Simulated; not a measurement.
# Gd2Eu2F2, RPBE: a self-consistent calculation at fixed positions

Program: an electronic-structure code (development build), plane waves with its own PAW datasets. The cell is a known structure type with other elements put in, at an estimated volume. It was generated, and needn't be a real material.

## Input

Lengths are in Å, energies in eV and positions fractional. Keys for the starting density, mixing and convergence are left out.

```yaml
crystal:
  lattice:
    - [4.66021382, 0.0, 0.0]
    - [0.0, 4.66021382, 0.0]
    - [0.0, 0.0, 6.66623645]
  atoms:
    - { symbol: Gd, position: [0.0, 0.5, 0.778] }
    - { symbol: Gd, position: [0.5, 0.0, 0.222] }
    - { symbol: Eu, position: [0.0, 0.0, 0.5] }
    - { symbol: Eu, position: [0.5, 0.5, 0.5] }
    - { symbol: F, position: [0.0, 0.0, 0.0] }
    - { symbol: F, position: [0.5, 0.5, 0.0] }
kpoints:
  mp_grid: { grid: [4, 4, 3], shift: [0.0, 0.0, 0.0] }
magnetization:
  spin_polarized: false
scf:
  occupations: { method: gaussian, width: 0.0537 }
  lower_state_search: "off"
hamiltonian:
  pseudopotentials: { kind: paw }
  xc: rpbe
basis:
  ecutwfc: 420
```

## Result

- Free energy: -37833.9944 eV per cell, -6305.6657 eV per atom (its zero depends on the PAW datasets)
- Energy extrapolated to zero smearing: -37833.9423 eV per cell
- Valence electrons: 84
- k-points at the start of the run: 12
- Spin: not polarised

Electrons near each atom are the smooth valence density's integral over a sphere (radii in Å: Gd 1.40, Eu 1.40, F 0.96). The spheres may overlap, only waves up to 11 Å⁻¹ are summed, and the values aren't ionic charges.

| Atom | Electrons |
|---|---|
| Gd 1 | 16.00 |
| Gd 2 | 16.00 |
| Eu 3 | 15.10 |
| Eu 4 | 15.10 |
| F 5 | 6.65 |
| F 6 | 6.65 |

Long-wave Fourier components of the smooth valence density, as its integral over the cell times exp(-iG·r), in electrons:

| h k l | d, Å | Re | Im |
|---|---|---|---|
| 0 0 1 | 6.666 | -11.0 | 0.00 |
| 0 1 1 | 3.820 | 0.00 | -24.7 |
| 0 1 -1 | 3.820 | 0.00 | 24.7 |
| 1 0 1 | 3.820 | 0.00 | 24.7 |
| 1 0 -1 | 3.820 | 0.00 | -24.7 |
| 0 0 2 | 3.333 | 11.3 | 0.00 |
| 1 1 0 | 3.295 | 9.29 | 0.00 |
| 1 -1 0 | 3.295 | 9.29 | 0.00 |
| 1 1 1 | 2.954 | -11.5 | 0.00 |
| 1 1 -1 | 2.954 | -11.5 | 0.00 |
| 1 -1 1 | 2.954 | -11.5 | 0.00 |
| 1 -1 -1 | 2.954 | -11.5 | 0.00 |
| 0 1 2 | 2.711 | 0.00 | -6.43 |
| 0 1 -2 | 2.711 | 0.00 | 6.43 |

This state isn't known to be the ground state.
